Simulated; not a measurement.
# O8Mn2W2, PBE +U: a self-consistent calculation at fixed positions

Program: an electronic-structure code (development build), plane waves with its own PAW datasets. The cell matches entry 8103833 of the Crystallography Open Database, at 1.028 times its volume per atom.

## Input

Lengths are in Å, energies in eV and positions fractional. Keys for the starting density, mixing and convergence are left out.

```yaml
crystal:
  lattice:
    - [4.86467257, 0.0, 0.0]
    - [0.0, 5.81338465, 0.0]
    - [0.07703744, 0.0, 5.01546733]
  atoms:
    - { symbol: O, position: [0.2528, 0.3776, 0.108] }
    - { symbol: O, position: [0.7472, 0.3776, 0.392] }
    - { symbol: O, position: [0.7472, 0.6224, 0.892] }
    - { symbol: O, position: [0.2528, 0.6224, 0.608] }
    - { symbol: O, position: [0.21, 0.0987, 0.5568] }
    - { symbol: O, position: [0.79, 0.0987, 0.9432] }
    - { symbol: O, position: [0.79, 0.9013, 0.4432] }
    - { symbol: O, position: [0.21, 0.9013, 0.0568] }
    - { symbol: Mn, position: [0.5, 0.6804, 0.25], spin: 4.5 }
    - { symbol: Mn, position: [0.5, 0.3196, 0.75], spin: -4.5 }
    - { symbol: W, position: [0.0, 0.1815, 0.25], spin: 1.0 }
    - { symbol: W, position: [0.0, 0.8185, 0.75], spin: -1.0 }
kpoints:
  mp_grid: { grid: [4, 3, 4], shift: [0.5, 0.5, 0.5] }
magnetization:
  spin_polarized: true
scf:
  occupations: { method: fermi_dirac }
hamiltonian:
  pseudopotentials: { kind: paw }
  xc: pbe
  hubbard:
    projectors: all-electron-ortho-atomic
    sites: [{ species: Mn, l: d, u_eff: 4.02 }]
basis:
  ecutwfc: 420
```

## Result

- Free energy: -33109.2291 eV per cell, -2759.1024 eV per atom (its zero depends on the PAW datasets)
- Energy extrapolated to zero smearing: -33109.2291 eV per cell
- Valence electrons: 106
- k-points at the start of the run: 16
- Spin: collinear
- Total spin moment of the cell: about 0.0 μB

Electrons near each atom are the smooth valence density's integral over a sphere (radii in Å: O 0.95, Mn 1.40, W 1.40). The spheres may overlap, only waves up to 11 Å⁻¹ are summed, and the values aren't ionic charges. The spin moments are the program's own, from other spheres that don't overlap.

| Atom | Electrons | Spin moment, μB |
|---|---|---|
| O 1 | 5.77 | 0.00 |
| O 2 | 5.77 | 0.00 |
| O 3 | 5.77 | 0.00 |
| O 4 | 5.77 | 0.00 |
| O 5 | 5.78 | 0.00 |
| O 6 | 5.78 | 0.00 |
| O 7 | 5.78 | 0.00 |
| O 8 | 5.78 | 0.00 |
| Mn 9 | 14.01 | 4.21 |
| Mn 10 | 14.01 | -4.21 |
| W 11 | 13.46 | -0.01 |
| W 12 | 13.46 | 0.01 |

Long-wave Fourier components of the smooth valence density, as its integral over the cell times exp(-iG·r), in electrons:

| h k l | d, Å | Re | Im |
|---|---|---|---|
| 0 1 0 | 5.813 | 0.36 | 0.00 |
| 1 0 0 | 4.864 | 0.54 | 0.00 |
| 0 1 1 | 3.797 | 0.15 | 0.00 |
| 0 1 -1 | 3.797 | -0.15 | 0.00 |
| 1 1 0 | 3.731 | 21.2 | 0.00 |
| 1 -1 0 | 3.731 | 21.2 | 0.00 |
| 1 1 1 | 3.010 | -30.8 | 0.00 |
| 1 -1 1 | 3.010 | 30.8 | 0.00 |
| 1 1 -1 | 2.977 | 30.0 | 0.00 |
| 1 -1 -1 | 2.977 | -30.0 | 0.00 |
| 0 2 0 | 2.907 | -15.7 | 0.00 |
| 0 2 1 | 2.515 | -7.82 | 0.00 |
| 0 2 -1 | 2.515 | 7.82 | 0.00 |
| 0 0 2 | 2.508 | -14.6 | 0.00 |

This state isn't known to be the ground state.
